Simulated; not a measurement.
# O6ZnV2, a composed functional: a self-consistent calculation at fixed positions

Program: an electronic-structure code (development build), plane waves with its own PAW datasets. The cell matches entry 1534159 of the Crystallography Open Database, at 1.023 times its volume per atom.

## Input

Lengths are in Å, energies in eV and positions fractional. Keys for the starting density, mixing and convergence are left out.

```yaml
crystal:
  lattice:
    - [4.65658101, 1.77657484, 0.0]
    - [4.65658101, -1.77657484, 0.0]
    - [2.43331299, 0.0, -6.16154043]
  atoms:
    - { symbol: O, position: [0.995, 0.945, 0.716] }
    - { symbol: O, position: [0.055, 0.005, 0.284] }
    - { symbol: O, position: [0.703, 0.681, 0.432] }
    - { symbol: O, position: [0.319, 0.297, 0.568] }
    - { symbol: O, position: [0.703, 0.601, 0.891] }
    - { symbol: O, position: [0.399, 0.297, 0.109] }
    - { symbol: Zn, position: [0.0, 0.0, 0.0] }
    - { symbol: V, position: [0.826, 0.792, 0.653] }
    - { symbol: V, position: [0.208, 0.174, 0.347] }
kpoints:
  mp_grid: { grid: [6, 6, 3], shift: [0.0, 0.0, 0.5] }
magnetization:
  spin_polarized: false
scf:
  occupations: { method: fermi_dirac, width: 0.0203 }
  lower_state_search: "off"
hamiltonian:
  pseudopotentials: { kind: paw }
  xc: { exchange: { rpbe: 0.72, rpw86: 0.28 }, correlation: pbesol }
basis:
  ecutwfc: 420
```

## Result

- Free energy: -12622.0991 eV per cell, -1402.4555 eV per atom (its zero depends on the PAW datasets)
- Energy extrapolated to zero smearing: -12622.0991 eV per cell
- Valence electrons: 74
- k-points at the start of the run: 34
- Spin: not polarised

Electrons near each atom are the smooth valence density's integral over a sphere (radii in Å: O 0.95, Zn 1.40, V 1.40). The spheres may overlap, only waves up to 11 Å⁻¹ are summed, and the values aren't ionic charges.

| Atom | Electrons |
|---|---|
| O 1 | 5.71 |
| O 2 | 5.71 |
| O 3 | 5.77 |
| O 4 | 5.77 |
| O 5 | 5.68 |
| O 6 | 5.68 |
| Zn 7 | 11.39 |
| V 8 | 14.06 |
| V 9 | 14.06 |

Long-wave Fourier components of the smooth valence density, as the integral over the cell of the density times exp(-iG·r), in electrons:

| h k l | d, Å | Re | Im |
|---|---|---|---|
| 0 0 1 | 6.162 | -6.10 | 0.00 |
| 1 1 1 | 4.380 | 9.01 | 0.00 |
| 1 1 0 | 4.331 | -6.53 | 0.00 |
| 0 1 0 | 3.287 | 15.5 | 0.16 |
| 1 0 0 | 3.287 | 15.5 | -0.16 |
| 1 1 2 | 3.107 | 24.9 | 0.00 |
| 0 1 1 | 3.084 | -12.9 | -4.62 |
| 1 0 1 | 3.084 | -12.9 | 4.62 |
| 0 0 2 | 3.081 | 2.16 | 0.00 |
| 1 1 -1 | 3.054 | 26.9 | 0.00 |
| 0 1 -1 | 2.746 | 16.4 | 1.07 |
| 1 0 -1 | 2.746 | 16.4 | -1.07 |
| 0 1 2 | 2.423 | -2.09 | -2.53 |
| 1 0 2 | 2.423 | -2.09 | 2.53 |

This state isn't known to be the ground state.
